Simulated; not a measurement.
# Ca2Ni2N2, PBE: a self-consistent calculation at fixed positions

Program: an electronic-structure code (development build), plane waves with its own PAW datasets. The cell is strained, with displaced atoms. It was generated, and needn't be a real material.

## Input

Lengths are in Å, energies in eV and positions fractional. Keys for the starting density, mixing and convergence are left out.

```yaml
crystal:
  lattice:
    - [3.559129, -0.013493, 0.037301]
    - [-0.013493, 3.534722, 0.017695]
    - [0.073017, 0.034637, 6.913628]
  atoms:
    - { symbol: Ca, position: [0.996203, 0.009368, 0.250776] }
    - { symbol: Ca, position: [0.986657, 0.979866, 0.745054] }
    - { symbol: Ni, position: [0.496329, 0.51631, 0.999925] }
    - { symbol: Ni, position: [0.483132, 0.503425, 0.50145] }
    - { symbol: "N", position: [0.005808, 0.49813, 0.997767] }
    - { symbol: "N", position: [0.509606, 0.008046, 0.499553] }
kpoints:
  mp_grid: { grid: [5, 5, 3], shift: [0.5, 0.0, 0.5] }
magnetization:
  spin_polarized: false
scf:
  occupations: { method: fermi_dirac }
  lower_state_search: "off"
hamiltonian:
  pseudopotentials: { kind: paw }
  xc: pbe
basis:
  ecutwfc: 420
```

## Result

- Free energy: -16085.0810 eV per cell, -2680.8468 eV per atom (its zero depends on the PAW datasets)
- Energy extrapolated to zero smearing: -16085.0230 eV per cell
- Valence electrons: 66
- k-points at the start of the run: 38
- Spin: not polarised

Electrons near each atom are the smooth valence density's integral over a sphere (radii in Å: Ca 1.40, Ni 1.38, N 1.02). The spheres may overlap, only waves up to 11 Å⁻¹ are summed, and the values aren't ionic charges.

| Atom | Electrons |
|---|---|
| Ca 1 | 8.64 |
| Ca 2 | 8.64 |
| Ni 3 | 18.41 |
| Ni 4 | 18.46 |
| N 5 | 4.99 |
| N 6 | 5.02 |

Long-wave Fourier components of the smooth valence density, as its integral over the cell times exp(-iG·r), in electrons:

| h k l | d, Å | Re | Im |
|---|---|---|---|
| 0 0 1 | 6.912 | -0.30 | 0.21 |
| 1 0 0 | 3.558 | -16.3 | -1.11 |
| 0 1 0 | 3.534 | -16.3 | 2.01 |
| 0 0 2 | 3.456 | 23.9 | -0.46 |
| 1 0 1 | 3.191 | 6.53 | 0.70 |
| 0 1 1 | 3.160 | -8.35 | 1.02 |
| 1 0 -1 | 3.137 | 7.11 | 0.88 |
| 0 1 -1 | 3.134 | -6.12 | 1.48 |
| 1 -1 0 | 2.518 | 28.4 | 3.50 |
| 1 0 2 | 2.506 | -34.0 | -2.00 |
| 1 1 0 | 2.498 | 28.3 | 1.28 |
| 0 1 2 | 2.484 | -33.7 | 0.92 |
| 0 1 -2 | 2.459 | -33.5 | 1.11 |
| 1 0 -2 | 2.454 | -33.4 | -2.02 |

This state isn't known to be the ground state.
